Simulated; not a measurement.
# B6Th, a composed functional: a self-consistent calculation at fixed positions

Program: an electronic-structure code (development build), plane waves with its own PAW datasets. The cell is strained, with displaced atoms. It was generated, and needn't be a real material.

## Input

Lengths are in Å, energies in eV and positions fractional. Keys for the starting density, mixing and convergence are left out.

```yaml
crystal:
  lattice:
    - [4.1505, -0.0799, -0.041651]
    - [-0.0799, 4.143695, 0.022907]
    - [-0.041651, 0.022907, 4.111428]
  atoms:
    - { symbol: B, position: [0.199593, 0.500554, 0.495165] }
    - { symbol: B, position: [0.507327, 0.199518, 0.50553] }
    - { symbol: B, position: [0.793444, 0.498899, 0.496013] }
    - { symbol: B, position: [0.491488, 0.796052, 0.493434] }
    - { symbol: B, position: [0.509988, 0.493807, 0.203535] }
    - { symbol: B, position: [0.502607, 0.491714, 0.802653] }
    - { symbol: Th, position: [0.006631, 0.004528, 0.002203] }
kpoints:
  mp_grid: { grid: [4, 4, 5], shift: [0.5, 0.0, 0.5] }
magnetization:
  spin_polarized: false
scf:
  occupations: { method: fermi_dirac }
  lower_state_search: "off"
hamiltonian:
  pseudopotentials: { kind: paw }
  xc: { exchange: { slater: 0.87, pbe: 0.13 }, correlation: pbesol }
basis:
  ecutwfc: 420
```

## Result

- Free energy: -13734.9571 eV per cell, -1962.1367 eV per atom (its zero depends on the PAW datasets)
- Energy extrapolated to zero smearing: -13734.9271 eV per cell
- Valence electrons: 30
- k-points at the start of the run: 40
- Spin: not polarised

Electrons near each atom are the smooth valence density's integral over a sphere (radii in Å: B 1.15, Th 1.40). The spheres may overlap, only waves up to 11 Å⁻¹ are summed, and the values aren't ionic charges.

| Atom | Electrons |
|---|---|
| B 1 | 3.55 |
| B 2 | 3.63 |
| B 3 | 3.67 |
| B 4 | 3.59 |
| B 5 | 3.69 |
| B 6 | 3.59 |
| Th 7 | 8.51 |

Long-wave Fourier components of the smooth valence density, as its integral over the cell times exp(-iG·r), in electrons:

| h k l | d, Å | Re | Im |
|---|---|---|---|
| 1 0 0 | 4.148 | -0.57 | -0.09 |
| 0 1 0 | 4.141 | -0.53 | -0.36 |
| 0 0 1 | 4.111 | -0.51 | -0.24 |
| 1 -1 0 | 2.988 | 4.75 | -0.32 |
| 1 0 -1 | 2.949 | 4.68 | -0.09 |
| 0 1 1 | 2.933 | 4.78 | -0.10 |
| 0 1 -1 | 2.902 | 4.43 | -0.20 |
| 1 0 1 | 2.891 | 4.56 | -0.17 |
| 1 1 0 | 2.876 | 4.64 | -0.27 |
| 1 -1 -1 | 2.443 | 4.15 | -0.03 |
| 1 -1 1 | 2.392 | 3.95 | -0.09 |
| 1 1 -1 | 2.364 | 3.66 | -0.07 |
| 1 1 1 | 2.349 | 3.33 | -0.14 |
| 2 0 0 | 2.074 | 2.72 | -0.25 |

This state isn't known to be the ground state.
